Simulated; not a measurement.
# Hf10Si6, BLYP: a self-consistent calculation at fixed positions

Program: an electronic-structure code (development build), plane waves with its own PAW datasets. The cell is a known structure type with other elements put in, then strained and with its atoms displaced. It was generated, and needn't be a real material.

## Input

Lengths are in Å, energies in eV and positions fractional. Keys for the starting density, mixing and convergence are left out.

```yaml
crystal:
  lattice:
    - [-0.00174, -0.04278, 5.343946]
    - [5.614176, -5.548859, 2.714945]
    - [5.559, 5.491943, -2.718589]
  atoms:
    - { symbol: Hf, position: [0.753903, 0.497869, 0.499415] }
    - { symbol: Hf, position: [0.255728, 0.495595, 0.499992] }
    - { symbol: Hf, position: [0.220738, 0.867731, 0.305812] }
    - { symbol: Hf, position: [0.090752, 0.693368, 0.863621] }
    - { symbol: Hf, position: [0.764482, 0.133715, 0.691678] }
    - { symbol: Hf, position: [0.907809, 0.303467, 0.130587] }
    - { symbol: Hf, position: [0.282471, 0.306182, 0.860691] }
    - { symbol: Hf, position: [0.414371, 0.867765, 0.701075] }
    - { symbol: Hf, position: [0.718904, 0.697965, 0.126629] }
    - { symbol: Hf, position: [0.588097, 0.130988, 0.307761] }
    - { symbol: Si, position: [0.654263, 0.492253, 0.809502] }
    - { symbol: Si, position: [0.15513, 0.182525, 0.49581] }
    - { symbol: Si, position: [0.341173, 0.497707, 0.183947] }
    - { symbol: Si, position: [0.849667, 0.814376, 0.503058] }
    - { symbol: Si, position: [0.251827, 0.995793, 0.998155] }
    - { symbol: Si, position: [0.744137, 0.999521, 0.998332] }
kpoints:
  mp_grid: { grid: [4, 3, 3], shift: [0.0, 0.0, 0.5] }
magnetization:
  spin_polarized: false
scf:
  occupations: { method: fermi_dirac }
  lower_state_search: "off"
hamiltonian:
  pseudopotentials: { kind: paw }
  xc: blyp
basis:
  ecutwfc: 420
```

## Result

- Free energy: -161293.8033 eV per cell, -10080.8627 eV per atom (its zero depends on the PAW datasets)
- Energy extrapolated to zero smearing: -161293.6224 eV per cell
- Valence electrons: 284
- k-points at the start of the run: 19
- Spin: not polarised

Electrons near each atom are the smooth valence density's integral over a sphere (radii in Å: Hf 1.40, Si 1.40). The spheres may overlap, only waves up to 11 Å⁻¹ are summed, and the values aren't ionic charges.

| Atom | Electrons |
|---|---|
| Hf 1 | 24.19 |
| Hf 2 | 24.20 |
| Hf 3 | 23.88 |
| Hf 4 | 23.90 |
| Hf 5 | 23.91 |
| Hf 6 | 23.88 |
| Hf 7 | 23.89 |
| Hf 8 | 23.90 |
| Hf 9 | 23.88 |
| Hf 10 | 23.90 |
| Si 11 | 3.40 |
| Si 12 | 3.39 |
| Si 13 | 3.36 |
| Si 14 | 3.36 |
| Si 15 | 3.45 |
| Si 16 | 3.46 |

Long-wave Fourier components of the smooth valence density, as its integral over the cell times exp(-iG·r), in electrons:

| h k l | d, Å | Re | Im |
|---|---|---|---|
| 0 1 0 | 7.878 | -13.1 | -1.06 |
| 0 0 1 | 7.797 | -14.1 | 2.22 |
| 0 1 1 | 5.586 | 5.44 | 1.50 |
| 0 1 -1 | 5.498 | 5.59 | 4.09 |
| 1 1 -1 | 4.837 | 2.59 | -0.31 |
| 1 0 -1 | 4.822 | -1.38 | 2.90 |
| 1 1 0 | 4.819 | 0.05 | 2.51 |
| 1 0 0 | 4.776 | -3.64 | 0.69 |
| 0 2 0 | 3.939 | -24.2 | 2.22 |
| 0 0 2 | 3.899 | -24.7 | 0.94 |
| 1 2 0 | 3.664 | 47.0 | -0.62 |
| 1 2 -1 | 3.659 | -45.1 | -4.50 |
| 1 0 -2 | 3.650 | -47.2 | 4.74 |
| 1 1 -2 | 3.644 | 45.3 | -2.53 |

This state isn't known to be the ground state.
